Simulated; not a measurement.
# Fe4As4S4Se, r2SCAN: a self-consistent calculation at fixed positions

Program: an electronic-structure code (development build), plane waves with its own PAW datasets. The cell is a crystal's, with a point defect. It was generated, and needn't be a real material.

## Input

Lengths are in Å, energies in eV and positions fractional. Keys for the starting density, mixing and convergence are left out.

```yaml
crystal:
  lattice:
    - [-4.942166, 0.008395, 3.335553]
    - [-0.007968, -5.887272, -0.026579]
    - [4.941703, 0.021806, 3.334867]
  atoms:
    - { symbol: Fe, position: [0.284475, 0.024782, 0.280221] }
    - { symbol: Fe, position: [0.687085, 0.985424, 0.710682] }
    - { symbol: Fe, position: [0.732827, 0.504534, 0.216265] }
    - { symbol: Fe, position: [0.287817, 0.517966, 0.808768] }
    - { symbol: As, position: [0.81907, 0.876157, 0.164768] }
    - { symbol: As, position: [0.145936, 0.080804, 0.876496] }
    - { symbol: As, position: [0.149635, 0.403469, 0.36006] }
    - { symbol: As, position: [0.840049, 0.651363, 0.650048] }
    - { symbol: S, position: [0.347559, 0.870945, 0.717448] }
    - { symbol: S, position: [0.661031, 0.134087, 0.314645] }
    - { symbol: S, position: [0.645127, 0.354376, 0.809645] }
    - { symbol: S, position: [0.338552, 0.618615, 0.144316] }
    - { symbol: Se, position: [0.576445, 0.408956, 0.501401] }
kpoints:
  mp_grid: { grid: [3, 3, 3], shift: [0.0, 0.5, 0.0] }
magnetization:
  spin_polarized: false
scf:
  occupations: { method: fermi_dirac }
  lower_state_search: "off"
hamiltonian:
  pseudopotentials: { kind: paw }
  xc: r2scan
basis:
  ecutwfc: 500
```

## Result

- Free energy: -46492.0095 eV per cell, -3576.3084 eV per atom (its zero depends on the PAW datasets)
- Energy extrapolated to zero smearing: -46491.8626 eV per cell
- Valence electrons: 164
- k-points at the start of the run: 14
- Spin: not polarised

Electrons near each atom are the smooth valence density's integral over a sphere (radii in Å: Fe 1.40, As 1.40, S 1.32, Se 1.40). The spheres may overlap, only waves up to 11 Å⁻¹ are summed, and the values aren't ionic charges.

| Atom | Electrons |
|---|---|
| Fe 1 | 15.89 |
| Fe 2 | 16.25 |
| Fe 3 | 16.32 |
| Fe 4 | 16.33 |
| As 5 | 14.32 |
| As 6 | 14.30 |
| As 7 | 14.34 |
| As 8 | 14.70 |
| S 9 | 5.68 |
| S 10 | 5.91 |
| S 11 | 6.49 |
| S 12 | 5.79 |
| Se 13 | 16.99 |

Long-wave Fourier components of the smooth valence density, as its integral over the cell times exp(-iG·r), in electrons:

| h k l | d, Å | Re | Im |
|---|---|---|---|
| 0 1 0 | 5.887 | -9.54 | -1.07 |
| 1 0 0 | 5.529 | -8.11 | 7.74 |
| 0 0 1 | 5.529 | -10.2 | -1.36 |
| 1 0 -1 | 4.942 | 9.42 | -7.19 |
| 0 1 -1 | 4.048 | 21.7 | 4.59 |
| 1 -1 0 | 4.043 | 22.0 | -11.0 |
| 1 1 0 | 4.018 | -8.93 | 3.29 |
| 0 1 1 | 4.012 | 8.84 | 9.98 |
| 1 1 -1 | 3.790 | 26.4 | -10.6 |
| 1 -1 -1 | 3.780 | 25.8 | 12.4 |
| 1 0 1 | 3.335 | 10.5 | -13.4 |
| 2 0 -1 | 2.954 | -13.0 | 3.07 |
| 1 0 -2 | 2.954 | -48.3 | -5.28 |
| 0 2 0 | 2.943 | 53.5 | 6.34 |

This state isn't known to be the ground state.
